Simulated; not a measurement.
# Ti2Co4Sn2, PBE: a self-consistent calculation at fixed positions

Program: an electronic-structure code (development build), plane waves with its own PAW datasets. The cell is strained, with displaced atoms. It was generated, and needn't be a real material.

## Input

Lengths are in Å, energies in eV and positions fractional. Keys for the starting density, mixing and convergence are left out.

```yaml
crystal:
  lattice:
    - [-3.004229, 0.0016, 3.005675]
    - [3.003421, 0.002514, 3.004867]
    - [0.000914, 6.00498, 0.004113]
  atoms:
    - { symbol: Ti, position: [0.041616, 0.988097, 0.535502] }
    - { symbol: Ti, position: [0.49259, 0.51085, 0.018409] }
    - { symbol: Co, position: [0.930154, 0.489754, 0.710702] }
    - { symbol: Co, position: [0.560058, 0.980861, 0.212115] }
    - { symbol: Sn, position: [0.986458, 0.969353, 0.997923] }
    - { symbol: Sn, position: [0.482692, 0.462399, 0.47547] }
    - { symbol: Co, position: [0.963524, 0.458817, 0.276948] }
    - { symbol: Co, position: [0.396777, 0.997935, 0.789814] }
kpoints:
  mp_grid: { grid: [4, 4, 3], shift: [0.5, 0.5, 0.0] }
magnetization:
  spin_polarized: false
scf:
  occupations: { method: fermi_dirac }
  lower_state_search: "off"
hamiltonian:
  pseudopotentials: { kind: paw }
  xc: pbe
basis:
  ecutwfc: 420
```

## Result

- Free energy: -37551.8446 eV per cell, -4693.9806 eV per atom (its zero depends on the PAW datasets)
- Energy extrapolated to zero smearing: -37551.7208 eV per cell
- Valence electrons: 120
- k-points at the start of the run: 24
- Spin: not polarised

Electrons near each atom are the smooth valence density's integral over a sphere (radii in Å: Ti 1.40, Co 1.39, Sn 1.40). The spheres may overlap, only waves up to 11 Å⁻¹ are summed, and the values aren't ionic charges.

| Atom | Electrons |
|---|---|
| Ti 1 | 11.38 |
| Ti 2 | 11.24 |
| Co 3 | 17.04 |
| Co 4 | 17.23 |
| Sn 5 | 12.97 |
| Sn 6 | 12.79 |
| Co 7 | 17.12 |
| Co 8 | 17.41 |

Long-wave Fourier components of the smooth valence density, as the integral over the cell of the density times exp(-iG·r), in electrons:

| h k l | d, Å | Re | Im |
|---|---|---|---|
| 0 0 1 | 6.005 | 1.44 | -0.89 |
| 1 0 0 | 4.250 | 1.94 | 3.04 |
| 0 1 0 | 4.248 | 0.52 | -1.86 |
| 0 1 1 | 3.470 | 12.4 | 9.18 |
| 1 0 1 | 3.470 | 2.05 | 5.56 |
| 1 0 -1 | 3.468 | -19.1 | -4.21 |
| 0 1 -1 | 3.466 | 15.5 | 0.98 |
| 1 1 0 | 3.005 | -14.4 | -13.2 |
| 1 -1 0 | 3.004 | -15.3 | -9.30 |
| 0 0 2 | 3.002 | -15.8 | -3.75 |
| 1 1 1 | 2.689 | 10.6 | 3.93 |
| 1 -1 -1 | 2.687 | -17.1 | 2.14 |
| 1 -1 1 | 2.686 | 17.9 | 5.11 |
| 1 1 -1 | 2.686 | -11.1 | -0.20 |

This state isn't known to be the ground state. Spin polarisation was switched off, and a magnetic state may lie much lower.
